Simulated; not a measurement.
# CuSb6FBa2, PBEsol: a self-consistent calculation at fixed positions

Program: an electronic-structure code (development build), plane waves with its own PAW datasets. The cell is a known structure type with other elements put in, at an estimated volume. It was generated, and needn't be a real material.

## Input

Lengths are in Å, energies in eV and positions fractional. Keys for the starting density, mixing and convergence are left out.

```yaml
crystal:
  lattice:
    - [0.0, 6.610665, 0.0]
    - [6.610665, 0.0, 0.0]
    - [3.305332, 3.305332, -5.110042]
  atoms:
    - { symbol: Cu, position: [0.0, 0.0, 0.0] }
    - { symbol: Sb, position: [0.244, 0.263, 0.0] }
    - { symbol: Sb, position: [0.263, 0.756, 0.0] }
    - { symbol: Sb, position: [0.756, 0.737, 0.0] }
    - { symbol: Sb, position: [0.737, 0.244, 0.0] }
    - { symbol: F, position: [0.5, 0.5, 0.0] }
    - { symbol: Sb, position: [0.281, 0.281, 0.438] }
    - { symbol: Sb, position: [0.719, 0.719, 0.562] }
    - { symbol: Ba, position: [0.75, 0.25, 0.5] }
    - { symbol: Ba, position: [0.25, 0.75, 0.5] }
kpoints:
  mp_grid: { grid: [3, 3, 4], shift: [0.0, 0.0, 0.0] }
magnetization:
  spin_polarized: false
scf:
  occupations: { method: fermi_dirac }
  lower_state_search: "off"
hamiltonian:
  pseudopotentials: { kind: paw }
  xc: pbesol
basis:
  ecutwfc: 420
```

## Result

- Free energy: -57562.6502 eV per cell, -5756.2650 eV per atom (its zero depends on the PAW datasets)
- Energy extrapolated to zero smearing: -57562.5840 eV per cell
- Valence electrons: 136
- k-points at the start of the run: 19
- Spin: not polarised

Electrons near each atom are the smooth valence density's integral over a sphere (radii in Å: Cu 1.40, Sb 1.40, F 0.96, Ba 1.40). The spheres may overlap, only waves up to 11 Å⁻¹ are summed, and the values aren't ionic charges.

| Atom | Electrons |
|---|---|
| Cu 1 | 19.23 |
| Sb 2 | 13.21 |
| Sb 3 | 13.22 |
| Sb 4 | 13.21 |
| Sb 5 | 13.22 |
| F 6 | 6.84 |
| Sb 7 | 13.15 |
| Sb 8 | 13.15 |
| Ba 9 | 7.51 |
| Ba 10 | 7.51 |

Long-wave Fourier components of the smooth valence density, as its integral over the cell times exp(-iG·r), in electrons:

| h k l | d, Å | Re | Im |
|---|---|---|---|
| 0 1 1 | 5.551 | 5.06 | 0.00 |
| 1 0 1 | 5.551 | 5.06 | 0.00 |
| 0 1 0 | 5.551 | 5.06 | 0.00 |
| 1 0 0 | 5.551 | 5.06 | 0.00 |
| 0 0 1 | 5.110 | 36.3 | 0.00 |
| 1 -1 0 | 4.674 | 34.0 | 0.00 |
| 1 1 1 | 4.674 | 34.0 | 0.00 |
| 1 1 2 | 3.449 | 11.2 | 0.00 |
| 1 -1 1 | 3.449 | 11.2 | 0.00 |
| 1 -1 -1 | 3.449 | 11.2 | 0.00 |
| 1 1 0 | 3.449 | 11.2 | 0.00 |
| 0 2 1 | 3.305 | 9.79 | 0.00 |
| 2 0 1 | 3.305 | 9.78 | 0.00 |
| 0 1 2 | 3.028 | 18.4 | 0.00 |

This state isn't known to be the ground state.
